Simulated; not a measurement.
# Li2In4, PBE0: a self-consistent calculation at fixed positions

Program: an electronic-structure code (development build), plane waves with its own PAW datasets. The cell is a known structure type with other elements put in, at an estimated volume. It was generated, and needn't be a real material.

## Input

Lengths are in Å, energies in eV and positions fractional. Keys for the starting density, mixing and convergence are left out.

```yaml
crystal:
  lattice:
    - [-2.420741, 3.948457, 3.96112]
    - [4.841482, 0.0, 0.0]
    - [2.420741, 3.948457, -3.96112]
  atoms:
    - { symbol: Li, position: [0.302, 0.052, 0.198] }
    - { symbol: Li, position: [0.698, 0.948, 0.802] }
    - { symbol: In, position: [0.274, 0.335, 0.604] }
    - { symbol: In, position: [0.896, 0.335, 0.226] }
    - { symbol: In, position: [0.726, 0.665, 0.396] }
    - { symbol: In, position: [0.104, 0.665, 0.774] }
kpoints:
  mp_grid: { grid: [2, 3, 2], shift: [0, 0, 0] }
magnetization:
  spin_polarized: false
scf:
  occupations: { method: fermi_dirac }
hamiltonian:
  pseudopotentials: { kind: paw }
  xc: pbe0
basis:
  ecutwfc: 420
```

## Result

The hybrid ran on the mesh above. Its free energy and density were then corrected to a 3×4×3 mesh, by adding the change that a PBE run showed between the two meshes.

- Free energy: -22814.0949 eV per cell, -3802.3492 eV per atom (its zero depends on the PAW datasets)
- Valence electrons: 58
- k-points at the start of the run: 6
- Spin: not polarised

Electrons near each atom are the smooth valence density's integral over a sphere (radii in Å: Li 1.40, In 1.40). The spheres may overlap, only waves up to 11 Å⁻¹ are summed, and the values aren't ionic charges.

| Atom | Electrons |
|---|---|
| Li 1 | 2.35 |
| Li 2 | 2.35 |
| In 3 | 11.54 |
| In 4 | 11.54 |
| In 5 | 11.54 |
| In 6 | 11.54 |

Long-wave Fourier components of the smooth valence density, as its integral over the cell times exp(-iG·r), in electrons:

| h k l | d, Å | Re | Im |
|---|---|---|---|
| 0 0 1 | 5.593 | -12.4 | 0.00 |
| 1 0 0 | 5.593 | 12.4 | 0.00 |
| 0 1 0 | 4.131 | -15.4 | 0.00 |
| 1 -1 -1 | 4.131 | -15.4 | 0.00 |
| 0 1 1 | 4.128 | 0.02 | 0.00 |
| 1 -1 0 | 4.128 | -0.02 | 0.00 |
| 1 0 -1 | 3.961 | -14.5 | 0.00 |
| 1 0 1 | 3.949 | 22.6 | 0.00 |
| 0 1 -1 | 2.858 | 11.5 | 0.00 |
| 1 1 0 | 2.858 | -11.5 | 0.00 |
| 1 -1 -2 | 2.858 | 11.6 | 0.00 |
| 2 -1 -1 | 2.858 | -11.6 | 0.00 |
| 0 1 2 | 2.854 | -13.8 | 0.00 |
| 1 1 1 | 2.854 | -13.8 | 0.00 |

This state isn't known to be the ground state.
